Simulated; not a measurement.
# F6NiSn, LDA with spin-orbit coupling: a self-consistent calculation at fixed positions

Program: an electronic-structure code (development build), plane waves with its own PAW datasets. The cell is a known structure type with other elements put in, then strained and with its atoms displaced. It was generated, and needn't be a real material.

## Input

Lengths are in Å, energies in eV and positions fractional. Keys for the starting density, mixing and convergence are left out.

```yaml
crystal:
  lattice:
    - [2.401671, 4.243419, -0.092661]
    - [-2.575582, 4.343827, 0.028388]
    - [-2.626312, 1.448086, 4.483825]
  atoms:
    - { symbol: F, position: [0.431095, 0.550717, 0.249288] }
    - { symbol: F, position: [0.013899, 0.181446, 0.256711] }
    - { symbol: F, position: [0.803329, 0.757323, 0.257364] }
    - { symbol: F, position: [0.562577, 0.467134, 0.741977] }
    - { symbol: F, position: [0.968935, 0.831006, 0.748885] }
    - { symbol: F, position: [0.198562, 0.223735, 0.748314] }
    - { symbol: Ni, position: [0.4832, 0.013959, 0.489782], spin: 2, spin_axis: [-0.48686, 0.26844, 0.83121] }
    - { symbol: Sn, position: [0.992606, 0.009154, 0.992453] }
kpoints:
  mp_grid: { grid: [5, 5, 4], shift: [0.5, 0.0, 0.5] }
magnetization:
  noncollinear: true
  spin_orbit: true
scf:
  occupations: { method: fermi_dirac, width: 0.1036 }
hamiltonian:
  pseudopotentials: { kind: paw_fr }
  xc: lda
basis:
  ecutwfc: 420
```

## Result

- Free energy: -16415.9805 eV per cell, -2051.9976 eV per atom (its zero depends on the PAW datasets)
- Energy extrapolated to zero smearing: -16415.9654 eV per cell
- Valence electrons: 74
- k-points at the start of the run: 100
- Spin: spinor wavefunctions
- Total spin moment of the cell: about (0.6, 1.2, 1.4) μB

Electrons near each atom are the smooth valence density's integral over a sphere (radii in Å: F 0.96, Ni 1.38, Sn 1.40). The spheres may overlap, only waves up to 11 Å⁻¹ are summed, and the values aren't ionic charges. The spin moments are the program's own, under a smooth weight round each atom that overlaps its neighbours', so an atom can show some of a neighbour's spin and they needn't add up to the total.

| Atom | Electrons | Spin moment (x, y, z), μB |
|---|---|---|
| F 1 | 6.70 | 0.02, 0.04, 0.05 |
| F 2 | 6.67 | 0.03, 0.06, 0.07 |
| F 3 | 6.67 | 0.02, 0.04, 0.05 |
| F 4 | 6.72 | 0.02, 0.04, 0.05 |
| F 5 | 6.70 | 0.02, 0.04, 0.05 |
| F 6 | 6.71 | 0.02, 0.04, 0.05 |
| Ni 7 | 16.80 | 0.49, 1.01, 1.18 |
| Sn 8 | 13.22 | 0.00, 0.01, 0.01 |

Long-wave Fourier components of the smooth valence density, as the integral over the cell of the density times exp(-iG·r), in electrons:

| h k l | d, Å | Re | Im |
|---|---|---|---|
| 0 0 1 | 4.430 | -5.97 | -0.50 |
| 0 1 1 | 4.203 | -0.48 | 1.31 |
| 1 1 0 | 4.103 | -0.14 | -1.35 |
| 1 0 0 | 3.970 | -0.22 | -0.71 |
| 1 0 -1 | 3.650 | 18.6 | 0.52 |
| 0 1 0 | 3.599 | 18.5 | -1.25 |
| 1 1 1 | 3.578 | 18.8 | 1.71 |
| 0 1 2 | 2.692 | 23.9 | 1.06 |
| 1 1 -1 | 2.648 | 23.5 | -0.88 |
| 1 0 1 | 2.551 | 22.9 | 2.29 |
| 1 2 1 | 2.524 | 5.51 | -0.79 |
| 1 -1 -1 | 2.485 | 6.55 | 0.68 |
| 2 1 0 | 2.436 | 5.79 | 1.67 |
| 1 0 -2 | 2.302 | -8.67 | -1.19 |

This state isn't known to be the ground state.
